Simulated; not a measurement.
# ZrTe4Cu2Cs2, r2SCAN: a self-consistent calculation at fixed positions

Program: an electronic-structure code (development build), plane waves with its own PAW datasets. The cell is a known structure type with other elements put in, at an estimated volume. It was generated, and needn't be a real material.

## Input

Lengths are in Å, energies in eV and positions fractional. Keys for the starting density, mixing and convergence are left out.

```yaml
crystal:
  lattice:
    - [6.422649, 0.0, 0.0]
    - [3.211324, -7.482563, 0.0]
    - [0.0, 0.0, -6.432517]
  atoms:
    - { symbol: Zr, position: [0.0, 0.0, 0.0] }
    - { symbol: Te, position: [0.13618, 0.21242, 0.24098] }
    - { symbol: Te, position: [0.86382, 0.78758, 0.24098] }
    - { symbol: Te, position: [0.3486, 0.78758, 0.75902] }
    - { symbol: Te, position: [0.6514, 0.21242, 0.75902] }
    - { symbol: Cu, position: [0.0, 0.0, 0.5] }
    - { symbol: Cu, position: [0.5, 0.0, 0.0] }
    - { symbol: Cs, position: [0.5, 0.5, 0.2603] }
    - { symbol: Cs, position: [0.0, 0.5, 0.7397] }
kpoints:
  mp_grid: { grid: [3, 3, 3], shift: [0.0, 0.0, 0.5] }
magnetization:
  spin_polarized: false
scf:
  occupations: { method: fermi_dirac }
  lower_state_search: "off"
hamiltonian:
  pseudopotentials: { kind: paw }
  xc: r2scan
basis:
  ecutwfc: 500
```

## Result

- Free energy: -56816.5900 eV per cell, -6312.9544 eV per atom (its zero depends on the PAW datasets)
- Energy extrapolated to zero smearing: -56816.5900 eV per cell
- Valence electrons: 132
- k-points at the start of the run: 8
- Spin: not polarised

Electrons near each atom are the smooth valence density's integral over a sphere (radii in Å: Zr 1.40, Te 1.40, Cu 1.40, Cs 1.40). The spheres may overlap, only waves up to 11 Å⁻¹ are summed, and the values aren't ionic charges.

| Atom | Electrons |
|---|---|
| Zr 1 | 10.09 |
| Te 2 | 14.22 |
| Te 3 | 14.22 |
| Te 4 | 14.22 |
| Te 5 | 14.22 |
| Cu 6 | 18.26 |
| Cu 7 | 18.28 |
| Cs 8 | 6.68 |
| Cs 9 | 6.68 |

Long-wave Fourier components of the smooth valence density, as its integral over the cell times exp(-iG·r), in electrons:

| h k l | d, Å | Re | Im |
|---|---|---|---|
| 0 1 0 | 7.483 | 45.7 | 0.00 |
| 0 0 1 | 6.433 | 12.2 | 0.00 |
| 1 0 0 | 5.902 | 11.7 | 0.00 |
| 1 1 0 | 5.902 | 11.7 | 0.00 |
| 0 1 1 | 4.878 | 10.1 | 0.00 |
| 0 1 -1 | 4.878 | 10.1 | 0.00 |
| 1 0 1 | 4.349 | -24.7 | -19.9 |
| 1 0 -1 | 4.349 | -24.7 | 19.9 |
| 1 1 1 | 4.349 | -24.7 | 19.9 |
| 1 1 -1 | 4.349 | -24.7 | -19.9 |
| 1 -1 0 | 3.940 | 6.54 | 0.00 |
| 1 2 0 | 3.940 | 6.54 | 0.00 |
| 0 2 0 | 3.741 | 7.80 | 0.00 |
| 1 -1 1 | 3.360 | -24.0 | -44.7 |

This state isn't known to be the ground state.
